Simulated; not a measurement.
# Cd2P2S6, PBE: a self-consistent calculation at fixed positions

Program: an electronic-structure code (development build), plane waves with its own PAW datasets. The cell is strained, with displaced atoms. It was generated, and needn't be a real material.

## Input

Lengths are in Å, energies in eV and positions fractional. Keys for the starting density, mixing and convergence are left out.

```yaml
crystal:
  lattice:
    - [3.10728, 5.383431, -0.032564]
    - [-3.075445, 5.365051, 0.054303]
    - [-3.176729, 1.795322, 6.533408]
  atoms:
    - { symbol: Cd, position: [0.31922, 0.356166, 0.981049] }
    - { symbol: Cd, position: [0.708608, 0.547133, 0.018287] }
    - { symbol: P, position: [0.042951, 0.880199, 0.176848] }
    - { symbol: P, position: [0.942595, 0.10134, 0.853673] }
    - { symbol: S, position: [0.807674, 0.075502, 0.292361] }
    - { symbol: S, position: [0.103952, 0.464576, 0.300861] }
    - { symbol: S, position: [0.367056, 0.850269, 0.279977] }
    - { symbol: S, position: [0.230141, 0.892749, 0.734259] }
    - { symbol: S, position: [0.921466, 0.478599, 0.798949] }
    - { symbol: S, position: [0.560222, 0.213907, 0.73938] }
kpoints:
  mp_grid: { grid: [4, 4, 3], shift: [0.5, 0.5, 0.5] }
magnetization:
  spin_polarized: false
scf:
  occupations: { method: fermi_dirac }
  lower_state_search: "off"
hamiltonian:
  pseudopotentials: { kind: paw }
  xc: pbe
basis:
  ecutwfc: 420
```

## Result

- Free energy: -23433.7611 eV per cell, -2343.3761 eV per atom (its zero depends on the PAW datasets)
- Energy extrapolated to zero smearing: -23433.7610 eV per cell
- Valence electrons: 86
- k-points at the start of the run: 24
- Spin: not polarised

Electrons near each atom are the smooth valence density's integral over a sphere (radii in Å: Cd 1.40, P 1.39, S 1.32). The spheres may overlap, only waves up to 11 Å⁻¹ are summed, and the values aren't ionic charges.

| Atom | Electrons |
|---|---|
| Cd 1 | 18.75 |
| Cd 2 | 18.92 |
| P 3 | 5.81 |
| P 4 | 5.27 |
| S 5 | 5.67 |
| S 6 | 5.28 |
| S 7 | 5.40 |
| S 8 | 5.33 |
| S 9 | 5.68 |
| S 10 | 5.29 |

Long-wave Fourier components of the smooth valence density, as its integral over the cell times exp(-iG·r), in electrons:

| h k l | d, Å | Re | Im |
|---|---|---|---|
| 0 0 1 | 6.484 | 36.7 | -0.24 |
| 0 1 1 | 5.188 | -17.2 | -10.1 |
| 1 1 0 | 5.175 | -1.67 | -2.04 |
| 1 0 0 | 5.149 | -2.72 | -1.29 |
| 1 0 -1 | 4.747 | -8.55 | 5.07 |
| 1 1 1 | 4.712 | -6.45 | -3.69 |
| 0 1 0 | 4.633 | -19.1 | -9.36 |
| 0 1 2 | 3.645 | -20.1 | -7.70 |
| 1 1 -1 | 3.599 | -5.22 | -1.83 |
| 1 0 1 | 3.566 | -6.14 | 0.07 |
| 0 0 2 | 3.242 | 9.91 | 5.51 |
| 1 0 -2 | 3.185 | -15.7 | 0.15 |
| 1 1 2 | 3.158 | -13.5 | -4.33 |
| 2 1 0 | 3.108 | 21.7 | 3.25 |

This state isn't known to be the ground state.
